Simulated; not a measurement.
# Cr2O4, revPBE0: a self-consistent calculation at fixed positions

Program: an electronic-structure code (development build), plane waves with its own PAW datasets. The cell matches entry 1516110 of the Crystallography Open Database, at 1.038 times its volume per atom.

## Input

Lengths are in Å, energies in eV and positions fractional. Keys for the starting density, mixing and convergence are left out.

```yaml
crystal:
  lattice:
    - [4.465841, 0.0, 0.0]
    - [0.0, 4.465841, 0.0]
    - [0.0, 0.0, 2.946848]
  atoms:
    - { symbol: Cr, position: [0.0, 0.0, 0.0], spin: 3.0 }
    - { symbol: Cr, position: [0.5, 0.5, 0.5], spin: 3.0 }
    - { symbol: O, position: [0.3, 0.3, 0.0], spin: 0.0 }
    - { symbol: O, position: [0.2, 0.8, 0.5], spin: 0.0 }
    - { symbol: O, position: [0.7, 0.7, 0.0], spin: 0.0 }
    - { symbol: O, position: [0.8, 0.2, 0.5], spin: 0.0 }
kpoints:
  mp_grid: { grid: [4, 4, 6], shift: [0, 0, 0] }
magnetization:
  spin_polarized: true
scf:
  occupations: { method: fermi_dirac }
hamiltonian:
  pseudopotentials: { kind: paw }
  xc: revpbe0
basis:
  ecutwfc: 420
```

## Result

- Free energy: -9032.6578 eV per cell, -1505.4430 eV per atom (its zero depends on the PAW datasets)
- Energy extrapolated to zero smearing: -9032.6561 eV per cell
- Valence electrons: 52
- k-points at the start of the run: 24
- Spin: collinear
- Total spin moment of the cell: about 4.0 μB

Electrons near each atom are the smooth valence density's integral over a sphere (radii in Å: Cr 1.40, O 0.95). The spheres may overlap, only waves up to 11 Å⁻¹ are summed, and the values aren't ionic charges. The spin moments are the program's own, from other spheres that don't overlap.

| Atom | Electrons | Spin moment, μB |
|---|---|---|
| Cr 1 | 14.41 | 1.90 |
| Cr 2 | 14.41 | 1.90 |
| O 3 | 5.76 | -0.15 |
| O 4 | 5.76 | -0.15 |
| O 5 | 5.76 | -0.15 |
| O 6 | 5.76 | -0.15 |

Long-wave Fourier components of the smooth valence density, as its integral over the cell times exp(-iG·r), in electrons:

| h k l | d, Å | Re | Im |
|---|---|---|---|
| 1 1 0 | 3.158 | 20.6 | 0.00 |
| 1 -1 0 | 3.158 | 20.6 | 0.00 |
| 0 1 1 | 2.460 | 11.0 | 0.00 |
| 0 1 -1 | 2.460 | 11.0 | 0.00 |
| 1 0 1 | 2.460 | 11.0 | 0.00 |
| 1 0 -1 | 2.460 | 11.0 | 0.00 |
| 0 2 0 | 2.233 | 3.42 | 0.00 |
| 2 0 0 | 2.233 | 3.42 | 0.00 |
| 1 1 1 | 2.155 | -12.1 | 0.00 |
| 1 1 -1 | 2.155 | -12.1 | 0.00 |
| 1 -1 1 | 2.155 | 12.1 | 0.00 |
| 1 -1 -1 | 2.155 | 12.1 | 0.00 |
| 1 2 0 | 1.997 | 6.77 | 0.00 |
| 1 -2 0 | 1.997 | -6.77 | 0.00 |

This state isn't known to be the ground state. A hybrid can settle in a wrong state on a partly filled d or f shell, so these values are doubtful.
